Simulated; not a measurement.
# C4H4, r2SCAN: a self-consistent calculation at fixed positions

Program: an electronic-structure code (development build), plane waves with its own PAW datasets. The system is an isolated atom, molecule or cluster in a periodic box.

## Input

Lengths are in Å, energies in eV and positions fractional. Keys for the starting density, mixing and convergence are left out.

```yaml
crystal:
  lattice:
    - [10.969701, 0.0, 0.0]
    - [0.0, 11.907987, 0.0]
    - [0.0, 0.0, 11.474774]
  atoms:
    - { symbol: C, position: [0.563921601, 0.59694217, 0.454285118], spin: 0.0 }
    - { symbol: C, position: [0.462515855, 0.518825351, 0.40723131], spin: 0.0 }
    - { symbol: C, position: [0.480327649, 0.411155107, 0.40696156], spin: -1.0 }
    - { symbol: C, position: [0.576360105, 0.610370637, 0.571525307], spin: 1.0 }
    - { symbol: H, position: [0.622376212, 0.642986784, 0.397186029], spin: 0.0 }
    - { symbol: H, position: [0.377623788, 0.555408222, 0.371432512], spin: 0.0 }
    - { symbol: H, position: [0.413483087, 0.357013216, 0.37692688], spin: 0.0 }
    - { symbol: H, position: [0.516818735, 0.565243634, 0.628567488], spin: 0.0 }
kpoints:
  mp_grid: { grid: [1, 1, 1], shift: [0.0, 0.0, 0.0] }
magnetization:
  spin_polarized: true
scf:
  occupations: { method: fermi_dirac, width: 0.0337 }
hamiltonian:
  pseudopotentials: { kind: paw }
  xc: r2scan
basis:
  ecutwfc: 500
```

## Result

- Free energy: -1064.1029 eV per cell, -133.0129 eV per atom (its zero depends on the PAW datasets)
- Energy extrapolated to zero smearing: -1064.1029 eV per cell
- Valence electrons: 20
- k-points at the start of the run: 1
- Spin: collinear
- Total spin moment of the cell: about 0.0 μB

Electrons near each atom are the smooth valence density's integral over a sphere (radii in Å: C 1.06, H 0.66). The spheres may overlap, only waves up to 11 Å⁻¹ are summed, and the values aren't ionic charges. The spin moments are the program's own, from other spheres that don't overlap.

| Atom | Electrons | Spin moment, μB |
|---|---|---|
| C 1 | 4.52 | -0.04 |
| C 2 | 4.62 | 0.04 |
| C 3 | 4.30 | -0.17 |
| C 4 | 4.11 | 0.20 |
| H 5 | 0.89 | 0.01 |
| H 6 | 0.84 | -0.03 |
| H 7 | 0.93 | -0.02 |
| H 8 | 0.88 | 0.02 |

Long-wave Fourier components of the smooth valence density, as its integral over the cell times exp(-iG·r), in electrons:

| h k l | d, Å | Re | Im |
|---|---|---|---|
| 0 1 0 | 11.908 | -16.2 | 3.79 |
| 0 0 1 | 11.475 | -16.4 | -4.83 |
| 1 0 0 | 10.970 | -17.7 | 1.61 |
| 0 1 1 | 8.263 | 11.9 | 0.70 |
| 0 1 -1 | 8.263 | 14.7 | -7.59 |
| 1 1 0 | 8.068 | 11.7 | -3.94 |
| 1 -1 0 | 8.068 | 17.1 | 2.11 |
| 1 0 1 | 7.929 | 13.0 | 2.62 |
| 1 0 -1 | 7.929 | 16.0 | -5.97 |
| 1 1 1 | 6.600 | -6.75 | 0.28 |
| 1 1 -1 | 6.600 | -12.2 | 7.36 |
| 1 -1 1 | 6.600 | -14.2 | -5.61 |
| 1 -1 -1 | 6.600 | -14.1 | 2.12 |
| 0 2 0 | 5.954 | 7.62 | -5.48 |

This state isn't known to be the ground state.
